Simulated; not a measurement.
# ClAl3, a composed functional: a self-consistent calculation at fixed positions

Program: an electronic-structure code (development build), plane waves with its own PAW datasets. The cell is a known structure type with other elements put in, then strained and with its atoms displaced. It was generated, and needn't be a real material.

## Input

Lengths are in Å, energies in eV and positions fractional. Keys for the starting density, mixing and convergence are left out.

```yaml
crystal:
  lattice:
    - [-0.021784, 4.167671, 0.060006]
    - [3.978804, -0.021784, -0.022687]
    - [2.00373, 2.006237, -4.336265]
  atoms:
    - { symbol: Cl, position: [0.492802, 0.488157, 0.001927] }
    - { symbol: Al, position: [0.006429, 0.970887, 0.993066] }
    - { symbol: Al, position: [0.751702, 0.202276, 0.519842] }
    - { symbol: Al, position: [0.247206, 0.731271, 0.512372] }
kpoints:
  mp_grid: { grid: [5, 5, 4], shift: [0.5, 0.5, 0.0] }
magnetization:
  spin_polarized: false
scf:
  occupations: { method: fermi_dirac }
  lower_state_search: "off"
hamiltonian:
  pseudopotentials: { kind: paw }
  xc: { exchange: r2scan, correlation: pbe }
basis:
  ecutwfc: 500
```

## Result

- Free energy: -2703.3843 eV per cell, -675.8461 eV per atom (its zero depends on the PAW datasets)
- Energy extrapolated to zero smearing: -2703.3632 eV per cell
- Valence electrons: 16
- k-points at the start of the run: 51
- Spin: not polarised

Electrons near each atom are the smooth valence density's integral over a sphere (radii in Å: Cl 1.28, Al 1.40). The spheres may overlap, only waves up to 11 Å⁻¹ are summed, and the values aren't ionic charges.

| Atom | Electrons |
|---|---|
| Cl 1 | 6.29 |
| Al 2 | 1.85 |
| Al 3 | 1.92 |
| Al 4 | 1.92 |

Long-wave Fourier components of the smooth valence density, as its integral over the cell times exp(-iG·r), in electrons:

| h k l | d, Å | Re | Im |
|---|---|---|---|
| 0 0 1 | 4.353 | 3.51 | 0.30 |
| 1 0 0 | 3.802 | -3.43 | -0.24 |
| 1 0 1 | 3.715 | -3.49 | -0.11 |
| 0 1 1 | 3.634 | -3.58 | -0.07 |
| 0 1 0 | 3.603 | -3.24 | -0.14 |
| 1 -1 0 | 2.892 | 3.09 | -0.06 |
| 1 1 1 | 2.862 | 3.04 | 0.36 |
| 1 -1 -1 | 2.442 | 2.63 | -0.02 |
| 1 0 -1 | 2.415 | -2.53 | -0.17 |
| 1 1 0 | 2.405 | 2.48 | 0.32 |
| 1 1 2 | 2.378 | 2.34 | 0.21 |
| 1 -1 1 | 2.378 | 2.37 | -0.09 |
| 0 1 2 | 2.357 | -2.44 | -0.12 |
| 1 0 2 | 2.349 | -2.47 | -0.04 |

This state isn't known to be the ground state.
